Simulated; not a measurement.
# B2Ir3Er, r2SCAN: a self-consistent calculation at fixed positions

Program: an electronic-structure code (development build), plane waves with its own PAW datasets. The cell is strained, with displaced atoms. It was generated, and needn't be a real material.

## Input

Lengths are in Å, energies in eV and positions fractional. Keys for the starting density, mixing and convergence are left out.

```yaml
crystal:
  lattice:
    - [5.264598, 0.012449, -0.003428]
    - [2.621506, -4.530178, 0.017856]
    - [0.065171, 0.013088, -2.991978]
  atoms:
    - { symbol: B, position: [0.33312, 0.332557, 0.998708] }
    - { symbol: B, position: [0.662465, 0.677331, 0.995776] }
    - { symbol: Ir, position: [0.503973, 0.501943, 0.506926], spin: 1.0 }
    - { symbol: Ir, position: [0.00804, 0.502971, 0.496269], spin: 1.0 }
    - { symbol: Ir, position: [0.502019, 0.999482, 0.497223], spin: 1.0 }
    - { symbol: Er, position: [0.99132, 0.003675, 0.997028], spin: 3.0 }
kpoints:
  mp_grid: { grid: [4, 4, 6], shift: [0.0, 0.0, 0.0] }
magnetization:
  spin_polarized: true
  magnetic_field: -11.64
scf:
  occupations: { method: tetrahedron }
hamiltonian:
  pseudopotentials: { kind: paw }
  xc: r2scan
basis:
  ecutwfc: 500
```

## Result

- Free energy: -48262.4325 eV per cell, -8043.7388 eV per atom (its zero depends on the PAW datasets)
- Valence electrons: 79
- k-points at the start of the run: 52
- Spin: collinear
- Total spin moment of the cell: about -3.0 μB

Electrons near each atom are the smooth valence density's integral over a sphere (radii in Å: B 1.15, Ir 1.40, Er 1.40). The spheres may overlap, only waves up to 11 Å⁻¹ are summed, and the values aren't ionic charges. The spin moments are the program's own, from other spheres that don't overlap.

| Atom | Electrons | Spin moment, μB |
|---|---|---|
| B 1 | 3.60 | 0.01 |
| B 2 | 3.58 | 0.01 |
| Ir 3 | 16.73 | -0.01 |
| Ir 4 | 16.73 | -0.01 |
| Ir 5 | 16.81 | 0.01 |
| Er 6 | 20.07 | -2.93 |

Long-wave Fourier components of the smooth valence density, as its integral over the cell times exp(-iG·r), in electrons:

| h k l | d, Å | Re | Im |
|---|---|---|---|
| 1 0 0 | 4.562 | 2.29 | 0.77 |
| 1 1 0 | 4.544 | 2.31 | 1.16 |
| 0 1 0 | 4.536 | 2.52 | 0.11 |
| 0 0 1 | 2.992 | -12.7 | 0.35 |
| 2 1 0 | 2.632 | 6.46 | 2.53 |
| 1 -1 0 | 2.627 | 6.36 | 1.44 |
| 1 2 0 | 2.617 | 6.36 | -0.27 |
| 1 0 1 | 2.530 | 19.8 | 0.58 |
| 1 1 1 | 2.516 | 19.7 | 0.99 |
| 0 1 -1 | 2.507 | 19.8 | -0.45 |
| 0 1 1 | 2.488 | 19.6 | -0.63 |
| 1 1 -1 | 2.482 | 19.4 | -0.83 |
| 1 0 -1 | 2.475 | 19.4 | 0.96 |
| 2 0 0 | 2.281 | 31.9 | -0.05 |

This state isn't known to be the ground state. An open f shell has many self-consistent states, and a run often ends in a higher one.
